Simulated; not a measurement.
# Ru4Al2Nb2, RPBE: a self-consistent calculation at fixed positions

Program: an electronic-structure code (development build), plane waves with its own PAW datasets. The cell matches entry 1523383 of the Crystallography Open Database, at 1.049 times its volume per atom.

## Input

Lengths are in Å, energies in eV and positions fractional. Keys for the starting density, mixing and convergence are left out.

```yaml
crystal:
  lattice:
    - [0.0, 6.234292, 6.234292]
    - [3.117146, 0.0, 3.117146]
    - [3.117146, 3.117146, 0.0]
  atoms:
    - { symbol: Ru, position: [0.125, 0.25, 0.25], spin: 2, spin_axis: [0.65174, 0.63079, 0.42111] }
    - { symbol: Ru, position: [0.625, 0.25, 0.25], spin: 2, spin_axis: [0.93518, -0.03385, -0.35256] }
    - { symbol: Ru, position: [0.375, 0.75, 0.75], spin: 2, spin_axis: [0.64005, 0.4974, 0.5856] }
    - { symbol: Ru, position: [0.875, 0.75, 0.75], spin: 2, spin_axis: [-0.65885, 0.55865, -0.50381] }
    - { symbol: Al, position: [0.0, 0.0, 0.0] }
    - { symbol: Al, position: [0.5, 0.0, 0.0] }
    - { symbol: Nb, position: [0.25, 0.5, 0.5], spin: 1, spin_axis: [0.98897, 0.14679, -0.01986] }
    - { symbol: Nb, position: [0.75, 0.5, 0.5], spin: 1, spin_axis: [-0.5939, -0.79931, -0.09163] }
kpoints:
  mp_grid: { grid: [3, 5, 5], shift: [0.0, 0.5, 0.5] }
magnetization:
  noncollinear: true
  spin_orbit: false
scf:
  occupations: { method: fermi_dirac }
hamiltonian:
  pseudopotentials: { kind: paw }
  xc: rpbe
basis:
  ecutwfc: 420
```

## Result

- Free energy: -33748.3572 eV per cell, -4218.5447 eV per atom (its zero depends on the PAW datasets)
- Energy extrapolated to zero smearing: -33748.3441 eV per cell
- Valence electrons: 96
- k-points at the start of the run: 45
- Spin: spinor wavefunctions, with every site's spin moment under 0.01 μB

Electrons near each atom are the smooth valence density's integral over a sphere (radii in Å: Ru 1.40, Al 1.40, Nb 1.40). The spheres may overlap, only waves up to 11 Å⁻¹ are summed, and the values aren't ionic charges.

| Atom | Electrons |
|---|---|
| Ru 1 | 15.30 |
| Ru 2 | 15.30 |
| Ru 3 | 15.30 |
| Ru 4 | 15.30 |
| Al 5 | 2.41 |
| Al 6 | 2.41 |
| Nb 7 | 11.47 |
| Nb 8 | 11.47 |

Long-wave Fourier components of the smooth valence density, as its integral over the cell times exp(-iG·r), in electrons:

| h k l | d, Å | Re | Im |
|---|---|---|---|
| 0 1 0 | 3.599 | -14.2 | 0.00 |
| 2 0 0 | 3.599 | -14.2 | 0.00 |
| 2 1 1 | 3.599 | -14.2 | 0.00 |
| 0 0 1 | 3.599 | -14.2 | 0.00 |
| 2 1 0 | 3.117 | -24.8 | 0.00 |
| 0 1 1 | 3.117 | -24.8 | 0.00 |
| 2 0 1 | 3.117 | -24.8 | 0.00 |
| 2 2 1 | 2.204 | 35.4 | 0.00 |
| 2 -1 0 | 2.204 | 35.4 | 0.00 |
| 4 1 1 | 2.204 | 35.4 | 0.00 |
| 0 1 -1 | 2.204 | 35.4 | 0.00 |
| 2 0 -1 | 2.204 | 35.4 | 0.00 |
| 2 1 2 | 2.204 | 35.4 | 0.00 |
| 0 2 1 | 1.880 | -6.78 | 0.00 |

This state isn't known to be the ground state.
